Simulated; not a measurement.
# HoAl3B2, PBE: a self-consistent calculation at fixed positions

Program: an electronic-structure code (development build), plane waves with its own PAW datasets. The cell is a known structure type with other elements put in, at an estimated volume. It was generated, and needn't be a real material.

## Input

Lengths are in Å, energies in eV and positions fractional. Keys for the starting density, mixing and convergence are left out.

```yaml
crystal:
  lattice:
    - [5.418604, 0.0, 0.0]
    - [-2.709302, 4.69265, 0.0]
    - [0.0, 0.0, 3.046071]
  atoms:
    - { symbol: Ho, position: [0.0, 0.0, 0.0] }
    - { symbol: Al, position: [0.5, 0.0, 0.5] }
    - { symbol: Al, position: [0.5, 0.5, 0.5] }
    - { symbol: Al, position: [0.0, 0.5, 0.5] }
    - { symbol: B, position: [0.3333, 0.6667, 0.0] }
    - { symbol: B, position: [0.6666, 0.3333, 0.0] }
kpoints:
  mp_grid: { grid: [4, 4, 6], shift: [0.0, 0.0, 0.0] }
magnetization:
  spin_polarized: false
scf:
  occupations: { method: fermi_dirac }
  lower_state_search: "off"
hamiltonian:
  pseudopotentials: { kind: paw }
  xc: pbe
basis:
  ecutwfc: 420
```

## Result

- Free energy: -13241.0351 eV per cell, -2206.8392 eV per atom (its zero depends on the PAW datasets)
- Energy extrapolated to zero smearing: -13240.7400 eV per cell
- Valence electrons: 36
- k-points at the start of the run: 28
- Spin: not polarised

Electrons near each atom are the smooth valence density's integral over a sphere (radii in Å: Ho 1.40, Al 1.40, B 1.15). The spheres may overlap, only waves up to 11 Å⁻¹ are summed, and the values aren't ionic charges.

| Atom | Electrons |
|---|---|
| Ho 1 | 19.17 |
| Al 2 | 2.70 |
| Al 3 | 2.70 |
| Al 4 | 2.70 |
| B 5 | 3.01 |
| B 6 | 3.01 |

Long-wave Fourier components of the smooth valence density, as its integral over the cell times exp(-iG·r), in electrons:

| h k l | d, Å | Re | Im |
|---|---|---|---|
| 0 1 0 | 4.693 | 13.3 | 0.00 |
| 1 0 0 | 4.693 | 13.3 | 0.00 |
| 1 -1 0 | 4.693 | 13.3 | 0.00 |
| 0 0 1 | 3.046 | 15.0 | 0.00 |
| 1 1 0 | 2.709 | 14.8 | 0.00 |
| 1 -2 0 | 2.709 | 14.8 | 0.00 |
| 2 -1 0 | 2.709 | 14.8 | 0.00 |
| 0 1 1 | 2.555 | 11.1 | 0.00 |
| 0 1 -1 | 2.555 | 11.1 | 0.00 |
| 1 0 1 | 2.555 | 11.1 | 0.00 |
| 1 0 -1 | 2.555 | 11.1 | 0.00 |
| 1 -1 1 | 2.555 | 11.1 | 0.00 |
| 1 -1 -1 | 2.555 | 11.1 | 0.00 |
| 0 2 0 | 2.346 | 10.4 | 0.00 |

This state isn't known to be the ground state.
